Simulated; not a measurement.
# Ag2GdIn, PBE with spin-orbit coupling: a self-consistent calculation at fixed positions

Program: an electronic-structure code (development build), plane waves with its own PAW datasets. The cell is strained, with displaced atoms. It was generated, and needn't be a real material.

## Input

Lengths are in Å, energies in eV and positions fractional. Keys for the starting density, mixing and convergence are left out.

```yaml
crystal:
  lattice:
    - [0.093911, 3.445342, 3.423187]
    - [3.524451, 0.006297, 3.510801]
    - [3.464156, 3.472662, 0.066592]
  atoms:
    - { symbol: Ag, position: [0.251664, 0.196871, 0.302331] }
    - { symbol: Ag, position: [0.735896, 0.673572, 0.762116] }
    - { symbol: Gd, position: [0.032014, 0.990299, 0.062314], spin: 7, spin_axis: [-0.91719, -0.26884, 0.29407] }
    - { symbol: In, position: [0.569016, 0.468849, 0.507292] }
kpoints:
  mp_grid: { grid: [5, 5, 5], shift: [0.5, 0.0, 0.5] }
magnetization:
  noncollinear: true
  spin_orbit: true
scf:
  occupations: { method: fermi_dirac, width: 0.1491 }
hamiltonian:
  pseudopotentials: { kind: paw_fr }
  xc: pbe
basis:
  ecutwfc: 420
```

## Result

- Free energy: -30128.3404 eV per cell, -7532.0851 eV per atom (its zero depends on the PAW datasets)
- Energy extrapolated to zero smearing: -30128.2630 eV per cell
- Valence electrons: 69
- k-points at the start of the run: 125
- Spin: spinor wavefunctions
- Total spin moment of the cell: about (-0.5, -4.0, 5.7) μB

Electrons near each atom are the smooth valence density's integral over a sphere (radii in Å: Ag 1.40, Gd 1.40, In 1.40). The spheres may overlap, only waves up to 11 Å⁻¹ are summed, and the values aren't ionic charges. The spin moments are the program's own, under a smooth weight round each atom that overlaps its neighbours', so an atom can show some of a neighbour's spin and they needn't add up to the total.

| Atom | Electrons | Spin moment (x, y, z), μB |
|---|---|---|
| Ag 1 | 18.23 | 0.00, -0.01, 0.01 |
| Ag 2 | 18.27 | 0.00, -0.01, 0.01 |
| Gd 3 | 15.87 | -0.45, -3.78, 5.38 |
| In 4 | 11.62 | 0.00, 0.00, 0.00 |

Long-wave Fourier components of the smooth valence density, as its integral over the cell times exp(-iG·r), in electrons:

| h k l | d, Å | Re | Im |
|---|---|---|---|
| 1 1 1 | 4.042 | 9.22 | -2.13 |
| 0 1 0 | 4.033 | 1.61 | -1.93 |
| 0 0 1 | 3.939 | -1.21 | -3.68 |
| 1 0 0 | 3.898 | 2.53 | 1.28 |
| 1 0 1 | 3.456 | -9.73 | -6.00 |
| 0 1 1 | 3.445 | -7.20 | -8.03 |
| 1 1 0 | 3.431 | -5.01 | -15.4 |
| 1 2 1 | 2.487 | 30.1 | 7.89 |
| 1 1 2 | 2.452 | 30.6 | -7.93 |
| 0 1 -1 | 2.443 | 30.8 | 17.2 |
| 1 -1 0 | 2.428 | 32.6 | -13.3 |
| 2 1 1 | 2.427 | 30.0 | -3.99 |
| 1 0 -1 | 2.378 | 33.4 | 4.21 |
| 1 2 2 | 2.108 | -7.36 | -8.06 |

This state isn't known to be the ground state.
